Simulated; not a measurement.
# K2Nd2Se4Sb2Be2Na2, PBE: a self-consistent calculation at fixed positions

Program: an electronic-structure code (development build), plane waves with its own PAW datasets. The cell is a stack of two films. It was generated, and needn't be a real material.

## Input

Lengths are in Å, energies in eV and positions fractional. Keys for the starting density, mixing and convergence are left out.

```yaml
crystal:
  lattice:
    - [9.405782, -0.095409, -0.075962]
    - [0.043903, -4.171805, 0.036167]
    - [-0.089236, -0.09233, 10.483005]
  atoms:
    - { symbol: K, position: [0.458898, 0.067704, 0.144874] }
    - { symbol: K, position: [0.238984, 0.517263, 0.471972] }
    - { symbol: Nd, position: [0.937624, 0.08146, 0.158701] }
    - { symbol: Nd, position: [0.725594, 0.537919, 0.402528] }
    - { symbol: Se, position: [0.189936, 0.652608, 0.128476] }
    - { symbol: Se, position: [0.938812, 0.043609, 0.421988] }
    - { symbol: Se, position: [0.742171, 0.574658, 0.166161] }
    - { symbol: Se, position: [0.482256, 0.075273, 0.442187] }
    - { symbol: Sb, position: [0.985821, 0.295868, 0.695726] }
    - { symbol: Sb, position: [0.496188, 0.763828, 0.804734] }
    - { symbol: Be, position: [0.528273, 0.29872, 0.694004] }
    - { symbol: Be, position: [0.984747, 0.741145, 0.796949] }
    - { symbol: Na, position: [0.735088, 0.23769, 0.921018] }
    - { symbol: Na, position: [0.196264, 0.289953, 0.911548] }
kpoints:
  mp_grid: { grid: [2, 4, 2], shift: [0.0, 0.5, 0.5] }
magnetization:
  spin_polarized: false
scf:
  occupations: { method: fermi_dirac }
  lower_state_search: "off"
hamiltonian:
  pseudopotentials: { kind: paw }
  xc: pbe
basis:
  ecutwfc: 420
```

## Result

- Free energy: -55747.0215 eV per cell, -3981.9301 eV per atom (its zero depends on the PAW datasets)
- Energy extrapolated to zero smearing: -55746.3663 eV per cell
- Valence electrons: 162
- k-points at the start of the run: 8
- Spin: not polarised

Electrons near each atom are the smooth valence density's integral over a sphere (radii in Å: K 1.40, Nd 1.40, Se 1.40, Sb 1.40, Be 1.31, Na 1.40). The spheres may overlap, only waves up to 11 Å⁻¹ are summed, and the values aren't ionic charges.

| Atom | Electrons |
|---|---|
| K 1 | 7.86 |
| K 2 | 7.84 |
| Nd 3 | 11.58 |
| Nd 4 | 11.61 |
| Se 5 | 14.98 |
| Se 6 | 15.12 |
| Se 7 | 15.34 |
| Se 8 | 15.00 |
| Sb 9 | 13.23 |
| Sb 10 | 13.18 |
| Be 11 | 1.57 |
| Be 12 | 1.73 |
| Na 13 | 8.26 |
| Na 14 | 8.29 |

Long-wave Fourier components of the smooth valence density, as its integral over the cell times exp(-iG·r), in electrons:

| h k l | d, Å | Re | Im |
|---|---|---|---|
| 0 0 1 | 10.481 | -1.44 | -24.7 |
| 1 0 0 | 9.403 | 8.16 | 13.9 |
| 1 0 -1 | 7.059 | -10.4 | -0.34 |
| 1 0 1 | 6.941 | 12.3 | -11.9 |
| 0 0 2 | 5.240 | 1.12 | 4.41 |
| 2 0 0 | 4.702 | 8.58 | 4.44 |
| 1 0 -2 | 4.611 | 3.56 | 9.35 |
| 1 0 2 | 4.545 | -12.7 | -26.3 |
| 2 0 -1 | 4.317 | -29.3 | -36.7 |
| 2 0 1 | 4.263 | -19.5 | 7.29 |
| 0 1 0 | 4.171 | -0.36 | -11.1 |
| 0 1 1 | 3.899 | -0.22 | 4.95 |
| 0 1 -1 | 3.852 | -22.6 | 10.1 |
| 1 1 0 | 3.842 | 1.76 | -16.3 |

This state isn't known to be the ground state.
